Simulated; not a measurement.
# Ba2H2Mg2, PBE: a self-consistent calculation at fixed positions

Program: an electronic-structure code (development build), plane waves with its own PAW datasets. The cell is a known structure type with other elements put in, then strained and with its atoms displaced. It was generated, and needn't be a real material.

## Input

Lengths are in Å, energies in eV and positions fractional. Keys for the starting density, mixing and convergence are left out.

```yaml
crystal:
  lattice:
    - [4.318163, -0.215774, -0.040918]
    - [-0.215774, 4.24497, -0.053407]
    - [-0.066673, -0.087025, 6.851822]
  atoms:
    - { symbol: Ba, position: [0.967913, 0.483788, 0.191605] }
    - { symbol: Ba, position: [0.512744, 0.010104, 0.829321] }
    - { symbol: H, position: [0.000573, 0.001696, 0.016529] }
    - { symbol: H, position: [0.505469, 0.523108, 0.99453] }
    - { symbol: Mg, position: [0.067633, 0.528863, 0.695138] }
    - { symbol: Mg, position: [0.529904, 0.018793, 0.346277] }
kpoints:
  mp_grid: { grid: [4, 4, 3], shift: [0.5, 0.0, 0.0] }
magnetization:
  spin_polarized: false
scf:
  occupations: { method: fermi_dirac }
  lower_state_search: "off"
hamiltonian:
  pseudopotentials: { kind: paw }
  xc: pbe
basis:
  ecutwfc: 420
```

## Result

- Free energy: -15776.9272 eV per cell, -2629.4879 eV per atom (its zero depends on the PAW datasets)
- Energy extrapolated to zero smearing: -15776.8693 eV per cell
- Valence electrons: 42
- k-points at the start of the run: 24
- Spin: not polarised

Electrons near each atom are the smooth valence density's integral over a sphere (radii in Å: Ba 1.40, H 0.66, Mg 1.40). The spheres may overlap, only waves up to 11 Å⁻¹ are summed, and the values aren't ionic charges.

| Atom | Electrons |
|---|---|
| Ba 1 | 7.52 |
| Ba 2 | 7.55 |
| H 3 | 0.65 |
| H 4 | 0.66 |
| Mg 5 | 8.95 |
| Mg 6 | 8.95 |

Long-wave Fourier components of the smooth valence density, as its integral over the cell times exp(-iG·r), in electrons:

| h k l | d, Å | Re | Im |
|---|---|---|---|
| 0 0 1 | 6.849 | 0.24 | 0.59 |
| 1 0 0 | 4.301 | -0.68 | -0.22 |
| 0 1 0 | 4.228 | 0.10 | -0.29 |
| 1 0 -1 | 3.678 | -3.37 | -3.47 |
| 0 1 -1 | 3.641 | 1.01 | 4.98 |
| 1 0 1 | 3.608 | 6.00 | 5.18 |
| 0 1 1 | 3.555 | -3.41 | -5.41 |
| 0 0 2 | 3.425 | -12.1 | 2.83 |
| 1 -1 0 | 3.180 | -20.2 | 2.04 |
| 1 -1 1 | 2.889 | 3.44 | -1.36 |
| 1 -1 -1 | 2.879 | 6.47 | -0.31 |
| 1 1 0 | 2.873 | -16.9 | 5.40 |
| 1 0 -2 | 2.707 | -0.17 | 15.6 |
| 0 1 -2 | 2.697 | 1.80 | -14.6 |

This state isn't known to be the ground state.
